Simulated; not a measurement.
# Cs2Cl6Cu2, a composed functional: a self-consistent calculation at fixed positions

Program: an electronic-structure code (development build), plane waves with its own PAW datasets. The cell is a slab in vacuum. It was generated, and needn't be a real material.

## Input

Lengths are in Å, energies in eV and positions fractional. Keys for the starting density, mixing and convergence are left out.

```yaml
crystal:
  lattice:
    - [4.783551, 0.0, 0.0]
    - [0.034612, -4.755062, 0.0]
    - [0.0, 0.0, 24.0596312]
  atoms:
    - { symbol: Cs, position: [0.494888, 0.494896, 0.45327977] }
    - { symbol: Cs, position: [0.514219, 0.477453, 0.6456983] }
    - { symbol: Cl, position: [0.5069, 0.007488, 0.35328887] }
    - { symbol: Cl, position: [0.505406, 0.967659, 0.55136641] }
    - { symbol: Cl, position: [0.008185, 0.995164, 0.45598094] }
    - { symbol: Cl, position: [0.006584, 0.976879, 0.64671113] }
    - { symbol: Cl, position: [0.000297, 0.49125, 0.35418117] }
    - { symbol: Cl, position: [0.012061, 0.498903, 0.54972403] }
    - { symbol: Cu, position: [0.979057, 0.996504, 0.35404156] }
    - { symbol: Cu, position: [0.998663, 0.995148, 0.55485668] }
kpoints:
  mp_grid: { grid: [4, 4, 1], shift: [0.0, 0.0, 0.0] }
magnetization:
  spin_polarized: false
scf:
  occupations: { method: methfessel_paxton, width: 0.0249 }
  lower_state_search: "off"
hamiltonian:
  pseudopotentials: { kind: paw }
  xc: { exchange: r2scan, correlation: pbesol }
efield:
  axis: 3
  dipole_correction: true
basis:
  ecutwfc: 500
```

## Result

- Free energy: -31195.7817 eV per cell, -3119.5782 eV per atom (its zero depends on the PAW datasets)
- Energy extrapolated to zero smearing: -31195.7814 eV per cell
- Valence electrons: 98
- k-points at the start of the run: 10
- Spin: not polarised

Electrons near each atom are the smooth valence density's integral over a sphere (radii in Å: Cs 1.40, Cl 1.28, Cu 1.40). The spheres may overlap, only waves up to 11 Å⁻¹ are summed, and the values aren't ionic charges.

| Atom | Electrons |
|---|---|
| Cs 1 | 6.74 |
| Cs 2 | 6.72 |
| Cl 3 | 6.26 |
| Cl 4 | 6.33 |
| Cl 5 | 6.29 |
| Cl 6 | 6.32 |
| Cl 7 | 6.26 |
| Cl 8 | 6.33 |
| Cu 9 | 18.30 |
| Cu 10 | 18.61 |

Long-wave Fourier components of the smooth valence density, as its integral over the cell times exp(-iG·r), in electrons:

| h k l | d, Å | Re | Im |
|---|---|---|---|
| 0 0 1 | 24.060 | -75.5 | -7.27 |
| 0 0 2 | 12.030 | 25.5 | 4.69 |
| 0 0 3 | 8.020 | 15.7 | 9.10 |
| 0 0 4 | 6.015 | -24.2 | -25.5 |
| 0 0 5 | 4.812 | 5.86 | 32.6 |
| 1 0 0 | 4.783 | 32.8 | 2.17 |
| 0 1 0 | 4.755 | 32.8 | 1.35 |
| 1 0 1 | 4.692 | -23.8 | -8.42 |
| 1 0 -1 | 4.692 | -27.0 | 6.16 |
| 0 1 1 | 4.665 | -26.0 | -8.70 |
| 0 1 -1 | 4.665 | -24.6 | 6.03 |
| 1 0 2 | 4.445 | 6.65 | 4.01 |
| 1 0 -2 | 4.445 | 10.4 | -6.24 |
| 0 1 2 | 4.422 | 9.27 | 6.33 |

This state isn't known to be the ground state.
